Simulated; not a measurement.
# Ni3S2Pb2, PBE +U: a self-consistent calculation at fixed positions

Program: an electronic-structure code (development build), plane waves with its own PAW datasets. The cell is a known structure type with other elements put in, at an estimated volume. It was generated, and needn't be a real material.

## Input

Lengths are in Å, energies in eV and positions fractional. Keys for the starting density, mixing and convergence are left out.

```yaml
crystal:
  lattice:
    - [2.772092, 4.801399, 0.0]
    - [-2.772092, 4.801399, 0.0]
    - [0.0, -3.200933, 4.700519]
  atoms:
    - { symbol: Ni, position: [0.0, 0.0, 0.5], spin: 2, spin_axis: [1.0, 0.0, 0.0] }
    - { symbol: Ni, position: [0.5, 0.0, 0.5], spin: 2, spin_axis: [-0.5, 0.86602, 0.0] }
    - { symbol: Ni, position: [0.0, 0.5, 0.5], spin: 2, spin_axis: [-0.49999, -0.86603, 0.0] }
    - { symbol: S, position: [0.2809, 0.2809, 0.8427] }
    - { symbol: S, position: [0.7191, 0.7191, 0.1573] }
    - { symbol: Pb, position: [0.5, 0.5, 0.5] }
    - { symbol: Pb, position: [0.0, 0.0, 0.0] }
kpoints:
  mp_grid: { grid: [4, 4, 4], shift: [0.0, 0.0, 0.0] }
magnetization:
  noncollinear: true
  spin_orbit: false
scf:
  occupations: { method: fermi_dirac }
hamiltonian:
  pseudopotentials: { kind: paw }
  xc: pbe
  hubbard:
    projectors: all-electron-ortho-atomic
    sites: [{ species: Ni, l: d, u_eff: 3.98 }]
basis:
  ecutwfc: 420
```

## Result

- Free energy: -43133.0165 eV per cell, -6161.8595 eV per atom (its zero depends on the PAW datasets)
- Energy extrapolated to zero smearing: -43132.9772 eV per cell
- Valence electrons: 94
- k-points at the start of the run: 36
- Spin: spinor wavefunctions
- Total spin moment of the cell: about (0.0, 0.0, 0.0) μB

Electrons near each atom are the smooth valence density's integral over a sphere (radii in Å: Ni 1.38, S 1.32, Pb 1.40). The spheres may overlap, only waves up to 11 Å⁻¹ are summed, and the values aren't ionic charges. The spin moments are the program's own, under a smooth weight round each atom that overlaps its neighbours', so an atom can show some of a neighbour's spin and they needn't add up to the total.

| Atom | Electrons | Spin moment (x, y, z), μB |
|---|---|---|
| Ni 1 | 17.80 | 0.21, 0.00, 0.00 |
| Ni 2 | 17.80 | -0.10, 0.18, 0.00 |
| Ni 3 | 17.80 | -0.10, -0.18, 0.00 |
| S 4 | 5.38 | 0.00, 0.00, 0.00 |
| S 5 | 5.38 | 0.00, 0.00, 0.00 |
| Pb 6 | 11.99 | 0.00, 0.00, 0.00 |
| Pb 7 | 11.91 | 0.00, 0.00, 0.00 |

Eigenvalues of the Hubbard occupation matrices (spin and orbital together):

- Ni 1 3d: 0.63 0.83 0.91 0.92 0.93 0.94 0.95 0.96 0.96 0.97
- Ni 2 3d: 0.63 0.83 0.91 0.92 0.93 0.94 0.95 0.96 0.96 0.97
- Ni 3 3d: 0.63 0.83 0.91 0.92 0.93 0.94 0.95 0.96 0.96 0.97

Long-wave Fourier components of the smooth valence density, as its integral over the cell times exp(-iG·r), in electrons:

| h k l | d, Å | Re | Im |
|---|---|---|---|
| 0 0 1 | 4.700 | -43.1 | 0.00 |
| 0 1 0 | 4.545 | 14.2 | 0.00 |
| 1 0 0 | 4.545 | 14.2 | 0.00 |
| 1 1 -1 | 4.545 | 14.2 | 0.00 |
| 0 1 -1 | 3.969 | -3.27 | 0.00 |
| 1 0 -1 | 3.969 | -3.27 | 0.00 |
| 1 1 0 | 3.969 | -3.27 | 0.00 |
| 0 1 1 | 2.842 | 4.07 | 0.00 |
| 1 0 1 | 2.842 | 4.07 | 0.00 |
| 1 1 -2 | 2.842 | 4.07 | 0.00 |
| 1 -1 0 | 2.772 | 4.94 | 0.00 |
| 1 2 -1 | 2.772 | 4.94 | 0.00 |
| 2 1 -1 | 2.772 | 4.94 | 0.00 |
| 0 1 -2 | 2.432 | 9.26 | 0.00 |

This state isn't known to be the ground state.
